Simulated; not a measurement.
# MoF3, PBE +U: a self-consistent calculation at fixed positions

Program: an electronic-structure code (development build), plane waves with its own PAW datasets. The cell is a known structure type with other elements put in, at an estimated volume. It was generated, and needn't be a real material.

## Input

Lengths are in Å, energies in eV and positions fractional. Keys for the starting density, mixing and convergence are left out.

```yaml
crystal:
  lattice:
    - [4.01501382, 0.0, 0.0]
    - [0.0, 4.01501382, 0.0]
    - [0.0, 0.0, 4.01501382]
  atoms:
    - { symbol: Mo, position: [0.0, 0.0, 0.0], spin: 3.0 }
    - { symbol: F, position: [0.5, 0.0, 0.0] }
    - { symbol: F, position: [0.0, 0.5, 0.0] }
    - { symbol: F, position: [0.0, 0.0, 0.5] }
kpoints:
  mp_grid: { grid: [5, 5, 5], shift: [0.0, 0.0, 0.0] }
magnetization:
  spin_polarized: true
scf:
  occupations: { method: fermi_dirac, width: 0.0395 }
hamiltonian:
  pseudopotentials: { kind: paw }
  xc: pbe
  hubbard:
    projectors: all-electron-ortho-atomic
    sites: [{ species: Mo, l: d, u_eff: 3.09 }]
basis:
  ecutwfc: 420
```

## Result

- Free energy: -7379.6906 eV per cell, -1844.9226 eV per atom (its zero depends on the PAW datasets)
- Energy extrapolated to zero smearing: -7379.6906 eV per cell
- Valence electrons: 35
- k-points at the start of the run: 10
- Spin: collinear
- Total spin moment of the cell: about 3.0 μB

Electrons near each atom are the smooth valence density's integral over a sphere (radii in Å: Mo 1.40, F 0.96). The spheres may overlap, only waves up to 11 Å⁻¹ are summed, and the values aren't ionic charges. The spin moments are the program's own, from other spheres that don't overlap.

| Atom | Electrons | Spin moment, μB |
|---|---|---|
| Mo 1 | 12.90 | 1.66 |
| F 2 | 6.80 | 0.07 |
| F 3 | 6.80 | 0.07 |
| F 4 | 6.80 | 0.07 |

Eigenvalues of the Hubbard occupation matrices (spin up; spin down):

- Mo 1 4d: 0.23 0.23 0.98 0.98 0.98; 0.10 0.10 0.10 0.20 0.20

Long-wave Fourier components of the smooth valence density, as the integral over the cell of the density times exp(-iG·r), in electrons:

| h k l | d, Å | Re | Im |
|---|---|---|---|
| 0 0 1 | 4.015 | 15.7 | 0.00 |
| 0 1 0 | 4.015 | 15.7 | 0.00 |
| 1 0 0 | 4.015 | 15.7 | 0.00 |
| 0 1 1 | 2.839 | 1.88 | 0.00 |
| 0 1 -1 | 2.839 | 1.88 | 0.00 |
| 1 0 1 | 2.839 | 1.88 | 0.00 |
| 1 0 -1 | 2.839 | 1.88 | 0.00 |
| 1 1 0 | 2.839 | 1.88 | 0.00 |
| 1 -1 0 | 2.839 | 1.88 | 0.00 |
| 1 1 1 | 2.318 | -8.14 | 0.00 |
| 1 1 -1 | 2.318 | -8.14 | 0.00 |
| 1 -1 1 | 2.318 | -8.14 | 0.00 |
| 1 -1 -1 | 2.318 | -8.14 | 0.00 |
| 0 0 2 | 2.007 | 16.5 | 0.00 |

This state isn't known to be the ground state.
